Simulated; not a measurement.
# O2BiCs, HSE06: a self-consistent calculation at fixed positions

Program: an electronic-structure code (development build), plane waves with its own PAW datasets. The cell is a crystal's, with a point defect. It was generated, and needn't be a real material.

## Input

Lengths are in Å, energies in eV and positions fractional. Keys for the starting density, mixing and convergence are left out.

```yaml
crystal:
  lattice:
    - [-0.052963, 4.46168, -0.049091]
    - [4.398953, -0.052963, 0.011128]
    - [2.154436, 2.286233, -7.553586]
  atoms:
    - { symbol: O, position: [0.135762, 0.127328, 0.72014] }
    - { symbol: O, position: [0.861, 0.856348, 0.274833] }
    - { symbol: Bi, position: [0.989176, 0.001537, 0.001469] }
    - { symbol: Cs, position: [0.644729, 0.660333, 0.686578] }
kpoints:
  mp_grid: { grid: [3, 3, 1], shift: [0, 0, 0] }
magnetization:
  spin_polarized: false
scf:
  occupations: { method: methfessel_paxton, width: 0.018 }
hamiltonian:
  pseudopotentials: { kind: paw }
  xc: hse06
basis:
  ecutwfc: 420
```

## Result

The hybrid ran on the mesh above. Its free energy and density were then corrected to a 4×4×3 mesh, by adding the change that a PBE run showed between the two meshes.

- Free energy: -19205.7090 eV per cell, -4801.4273 eV per atom (its zero depends on the PAW datasets)
- Valence electrons: 36
- k-points at the start of the run: 5
- Spin: not polarised

Electrons near each atom are the smooth valence density's integral over a sphere (radii in Å: O 0.95, Bi 1.40, Cs 1.40). The spheres may overlap, only waves up to 11 Å⁻¹ are summed, and the values aren't ionic charges.

| Atom | Electrons |
|---|---|
| O 1 | 5.52 |
| O 2 | 5.46 |
| Bi 3 | 12.78 |
| Cs 4 | 6.70 |

Long-wave Fourier components of the smooth valence density, as the integral over the cell of the density times exp(-iG·r), in electrons:

| h k l | d, Å | Re | Im |
|---|---|---|---|
| 0 0 1 | 7.533 | 8.06 | 6.53 |
| 1 0 1 | 4.302 | 14.8 | -3.52 |
| 1 0 0 | 4.251 | 14.3 | 4.66 |
| 0 1 0 | 4.227 | 14.7 | 4.37 |
| 0 1 1 | 4.217 | 14.2 | -3.76 |
| 0 0 2 | 3.767 | -3.44 | -3.49 |
| 1 0 2 | 3.371 | 4.05 | -0.31 |
| 0 1 -1 | 3.316 | 4.04 | 0.27 |
| 0 1 2 | 3.301 | 3.79 | -1.73 |
| 1 0 -1 | 3.299 | 3.83 | 1.69 |
| 1 -1 0 | 3.170 | 21.0 | 0.59 |
| 1 1 1 | 3.095 | 20.5 | 1.28 |
| 1 -1 1 | 2.941 | 4.95 | 3.25 |
| 1 -1 -1 | 2.902 | 5.19 | -1.97 |

This state isn't known to be the ground state.
